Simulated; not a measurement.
# Tl2Na2, HSE06 with spin-orbit coupling: a self-consistent calculation at fixed positions

Program: an electronic-structure code (development build), plane waves with its own PAW datasets. The cell matches entry 1522845 of the Crystallography Open Database, at 1.015 times its volume per atom.

## Input

Lengths are in Å, energies in eV and positions fractional. Keys for the starting density, mixing and convergence are left out.

```yaml
crystal:
  lattice:
    - [0.0, 3.749412, 3.749412]
    - [3.749412, 0.0, 3.749412]
    - [3.749412, 3.749412, 0.0]
  atoms:
    - { symbol: Tl, position: [0.5, 0.5, 0.5] }
    - { symbol: Tl, position: [0.75, 0.75, 0.75] }
    - { symbol: Na, position: [0.0, 0.0, 0.0] }
    - { symbol: Na, position: [0.25, 0.25, 0.25] }
kpoints:
  mp_grid: { grid: [3, 3, 3], shift: [0, 0, 0] }
magnetization:
  noncollinear: true
  spin_orbit: true
scf:
  occupations: { method: fermi_dirac, width: 0.0668 }
hamiltonian:
  pseudopotentials: { kind: paw_fr }
  xc: hse06
basis:
  ecutwfc: 420
```

## Result

The hybrid ran on the mesh above. Its free energy and density were then corrected to a 4×4×4 mesh, by adding the change that a PBE run showed between the two meshes.

- Free energy: -25887.3859 eV per cell, -6471.8465 eV per atom (its zero depends on the PAW datasets)
- Valence electrons: 44
- k-points at the start of the run: 4
- Spin: spinor wavefunctions, with every site's spin moment under 0.01 μB

Electrons near each atom are the smooth valence density's integral over a sphere (radii in Å: Tl 1.40, Na 1.40). The spheres may overlap, only waves up to 11 Å⁻¹ are summed, and the values aren't ionic charges.

| Atom | Electrons |
|---|---|
| Tl 1 | 11.33 |
| Tl 2 | 11.33 |
| Na 3 | 8.25 |
| Na 4 | 8.25 |

Long-wave Fourier components of the smooth valence density, as its integral over the cell times exp(-iG·r), in electrons:

| h k l | d, Å | Re | Im |
|---|---|---|---|
| 0 0 1 | 4.329 | -1.96 | 1.96 |
| 0 1 0 | 4.329 | -1.96 | 1.96 |
| 1 0 0 | 4.329 | -1.96 | 1.96 |
| 1 1 1 | 4.329 | -1.96 | -1.96 |
| 0 1 -1 | 2.651 | 24.4 | 0.00 |
| 1 0 -1 | 2.651 | 24.4 | 0.00 |
| 1 1 2 | 2.651 | 24.4 | 0.00 |
| 1 2 1 | 2.651 | 24.4 | 0.00 |
| 1 -1 0 | 2.651 | 24.4 | 0.00 |
| 2 1 1 | 2.651 | 24.4 | 0.00 |
| 0 1 2 | 2.261 | 1.12 | 1.12 |
| 0 2 1 | 2.261 | 1.12 | 1.12 |
| 1 0 2 | 2.261 | 1.12 | 1.12 |
| 1 1 -1 | 2.261 | 1.12 | -1.12 |

This state isn't known to be the ground state.
